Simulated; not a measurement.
# Cr2Pb4, r2SCAN: a self-consistent calculation at fixed positions

Program: an electronic-structure code (development build), plane waves with its own PAW datasets. The cell is strained, with displaced atoms. It was generated, and needn't be a real material.

## Input

Lengths are in Å, energies in eV and positions fractional. Keys for the starting density, mixing and convergence are left out.

```yaml
crystal:
  lattice:
    - [-0.004667, 5.576325, 0.01231]
    - [7.035652, -2.793919, 0.054454]
    - [2.98927, -0.016525, -6.534321]
  atoms:
    - { symbol: Cr, position: [0.882079, 0.680268, 0.593588] }
    - { symbol: Cr, position: [0.172321, 0.33984, 0.416236] }
    - { symbol: Pb, position: [0.178205, 0.331255, 0.90362] }
    - { symbol: Pb, position: [0.856203, 0.726057, 0.12904] }
    - { symbol: Pb, position: [0.5364, 0.057764, 0.749861] }
    - { symbol: Pb, position: [0.466881, 0.942226, 0.253133] }
kpoints:
  mp_grid: { grid: [4, 3, 3], shift: [0.5, 0.0, 0.0] }
magnetization:
  spin_polarized: false
scf:
  occupations: { method: gaussian, width: 0.1388 }
  lower_state_search: "off"
hamiltonian:
  pseudopotentials: { kind: paw }
  xc: r2scan
basis:
  ecutwfc: 500
```

## Result

- Free energy: -54435.2583 eV per cell, -9072.5431 eV per atom (its zero depends on the PAW datasets)
- Energy extrapolated to zero smearing: -54435.2034 eV per cell
- Valence electrons: 84
- k-points at the start of the run: 18
- Spin: not polarised

Electrons near each atom are the smooth valence density's integral over a sphere (radii in Å: Cr 1.40, Pb 1.40). The spheres may overlap, only waves up to 11 Å⁻¹ are summed, and the values aren't ionic charges.

| Atom | Electrons |
|---|---|
| Cr 1 | 12.55 |
| Cr 2 | 12.53 |
| Pb 3 | 11.83 |
| Pb 4 | 11.87 |
| Pb 5 | 11.84 |
| Pb 6 | 11.87 |

Long-wave Fourier components of the smooth valence density, as its integral over the cell times exp(-iG·r), in electrons:

| h k l | d, Å | Re | Im |
|---|---|---|---|
| 0 0 1 | 6.560 | -3.58 | -1.22 |
| 0 1 0 | 6.421 | 2.59 | 2.15 |
| 0 1 1 | 5.964 | 15.0 | -2.35 |
| 1 0 0 | 5.115 | 4.52 | -3.52 |
| 1 -1 0 | 5.114 | 1.49 | 0.17 |
| 1 -1 -1 | 4.405 | -1.55 | 4.89 |
| 1 0 1 | 4.385 | -5.96 | 0.30 |
| 0 1 -1 | 3.867 | -4.28 | 0.58 |
| 1 0 -1 | 3.755 | -0.79 | 0.31 |
| 1 -1 1 | 3.742 | 5.31 | -0.46 |
| 0 1 2 | 3.570 | 9.39 | -6.87 |
| 1 -2 -1 | 3.521 | 2.04 | -3.23 |
| 1 1 1 | 3.511 | -3.92 | 0.06 |
| 0 2 1 | 3.503 | 14.0 | 4.73 |

This state isn't known to be the ground state.
